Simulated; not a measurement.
# Ba2Br2F2, PBE: a self-consistent calculation at fixed positions

Program: an electronic-structure code (development build), plane waves with its own PAW datasets. The cell is disordered. It was generated, and needn't be a real material.

## Input

Lengths are in Å, energies in eV and positions fractional. Keys for the starting density, mixing and convergence are left out.

```yaml
crystal:
  lattice:
    - [5.334327, -0.74926, 0.664723]
    - [0.573893, 5.54925, 0.118718]
    - [-1.285217, -0.808096, 5.119519]
  atoms:
    - { symbol: Ba, position: [0.653229, 0.422626, 0.686033] }
    - { symbol: Ba, position: [0.348226, 0.998244, 0.087633] }
    - { symbol: Br, position: [0.000669, 0.455589, 0.225961] }
    - { symbol: Br, position: [0.93708, 0.891005, 0.486205] }
    - { symbol: F, position: [0.163671, 0.573102, 0.74375] }
    - { symbol: F, position: [0.356143, 0.816231, 0.558901] }
kpoints:
  mp_grid: { grid: [4, 3, 4], shift: [0.5, 0.5, 0.5] }
magnetization:
  spin_polarized: false
scf:
  occupations: { method: fermi_dirac }
  lower_state_search: "off"
hamiltonian:
  pseudopotentials: { kind: paw }
  xc: pbe
basis:
  ecutwfc: 420
```

## Result

- Free energy: -19088.4336 eV per cell, -3181.4056 eV per atom (its zero depends on the PAW datasets)
- Energy extrapolated to zero smearing: -19088.4335 eV per cell
- Valence electrons: 48
- k-points at the start of the run: 24
- Spin: not polarised

Electrons near each atom are the smooth valence density's integral over a sphere (radii in Å: Ba 1.40, Br 1.40, F 0.96). The spheres may overlap, only waves up to 11 Å⁻¹ are summed, and the values aren't ionic charges.

| Atom | Electrons |
|---|---|
| Ba 1 | 7.32 |
| Ba 2 | 7.30 |
| Br 3 | 6.15 |
| Br 4 | 6.16 |
| F 5 | 6.67 |
| F 6 | 6.68 |

Long-wave Fourier components of the smooth valence density, as its integral over the cell times exp(-iG·r), in electrons:

| h k l | d, Å | Re | Im |
|---|---|---|---|
| 0 1 0 | 5.506 | -3.45 | 7.86 |
| 1 0 0 | 5.395 | 2.25 | -8.72 |
| 0 0 1 | 5.246 | -8.04 | 5.94 |
| 0 1 -1 | 4.141 | 3.54 | 0.53 |
| 1 0 -1 | 3.975 | -2.29 | 1.71 |
| 1 -1 0 | 3.953 | -13.7 | -3.93 |
| 1 1 0 | 3.761 | 1.85 | -3.15 |
| 1 0 1 | 3.578 | 1.11 | -4.95 |
| 0 1 1 | 3.528 | -3.88 | -14.1 |
| 1 1 -1 | 3.359 | -3.38 | -9.04 |
| 1 -1 1 | 3.215 | -1.33 | -4.11 |
| 1 -1 -1 | 3.102 | 0.79 | 0.89 |
| 1 1 1 | 2.824 | -10.6 | 6.54 |
| 0 2 0 | 2.753 | 6.84 | 5.85 |

This state isn't known to be the ground state.
